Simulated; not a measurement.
# Zn2Rb6, PBE: a self-consistent calculation at fixed positions

Program: an electronic-structure code (development build), plane waves with its own PAW datasets. The cell is a known structure type with other elements put in, then strained and with its atoms displaced. It was generated, and needn't be a real material.

## Input

Lengths are in Å, energies in eV and positions fractional. Keys for the starting density, mixing and convergence are left out.

```yaml
crystal:
  lattice:
    - [7.238269, 0.021326, 0.063605]
    - [-3.600666, 6.187874, -0.068622]
    - [0.051477, -0.034409, 5.836219]
  atoms:
    - { symbol: Zn, position: [0.327517, 0.667767, 0.239065] }
    - { symbol: Zn, position: [0.67263, 0.342965, 0.754008] }
    - { symbol: Rb, position: [0.831769, 0.665795, 0.229542] }
    - { symbol: Rb, position: [0.169413, 0.836615, 0.732285] }
    - { symbol: Rb, position: [0.317141, 0.147385, 0.236014] }
    - { symbol: Rb, position: [0.156358, 0.311015, 0.742865] }
    - { symbol: Rb, position: [0.841349, 0.183517, 0.259975] }
    - { symbol: Rb, position: [0.662228, 0.827326, 0.740763] }
kpoints:
  mp_grid: { grid: [3, 3, 3], shift: [0.0, 0.0, 0.0] }
magnetization:
  spin_polarized: false
scf:
  occupations: { method: fermi_dirac }
  lower_state_search: "off"
hamiltonian:
  pseudopotentials: { kind: paw }
  xc: pbe
basis:
  ecutwfc: 420
```

## Result

- Free energy: -26237.1523 eV per cell, -3279.6440 eV per atom (its zero depends on the PAW datasets)
- Energy extrapolated to zero smearing: -26237.0420 eV per cell
- Valence electrons: 78
- k-points at the start of the run: 14
- Spin: not polarised

Electrons near each atom are the smooth valence density's integral over a sphere (radii in Å: Zn 1.40, Rb 1.40). The spheres may overlap, only waves up to 11 Å⁻¹ are summed, and the values aren't ionic charges.

| Atom | Electrons |
|---|---|
| Zn 1 | 11.03 |
| Zn 2 | 11.03 |
| Rb 3 | 7.52 |
| Rb 4 | 7.52 |
| Rb 5 | 7.52 |
| Rb 6 | 7.53 |
| Rb 7 | 7.51 |
| Rb 8 | 7.51 |

Long-wave Fourier components of the smooth valence density, as its integral over the cell times exp(-iG·r), in electrons:

| h k l | d, Å | Re | Im |
|---|---|---|---|
| 1 0 0 | 6.267 | -2.15 | -0.39 |
| 1 -1 0 | 6.234 | -3.97 | -0.97 |
| 0 1 0 | 6.198 | -3.59 | 0.13 |
| 0 0 1 | 5.835 | 0.60 | 0.06 |
| 1 -1 1 | 4.306 | 7.46 | 0.41 |
| 1 0 1 | 4.290 | -8.79 | -0.64 |
| 0 1 -1 | 4.274 | -8.38 | 0.32 |
| 1 0 -1 | 4.251 | 7.28 | 0.62 |
| 0 1 1 | 4.224 | 6.24 | 0.35 |
| 1 -1 -1 | 4.216 | -6.85 | -2.33 |
| 2 -1 0 | 3.619 | 8.38 | 0.17 |
| 1 1 0 | 3.598 | 8.52 | -4.12 |
| 1 -2 0 | 3.579 | 8.50 | 0.46 |
| 2 0 0 | 3.133 | -22.4 | -0.63 |

This state isn't known to be the ground state.
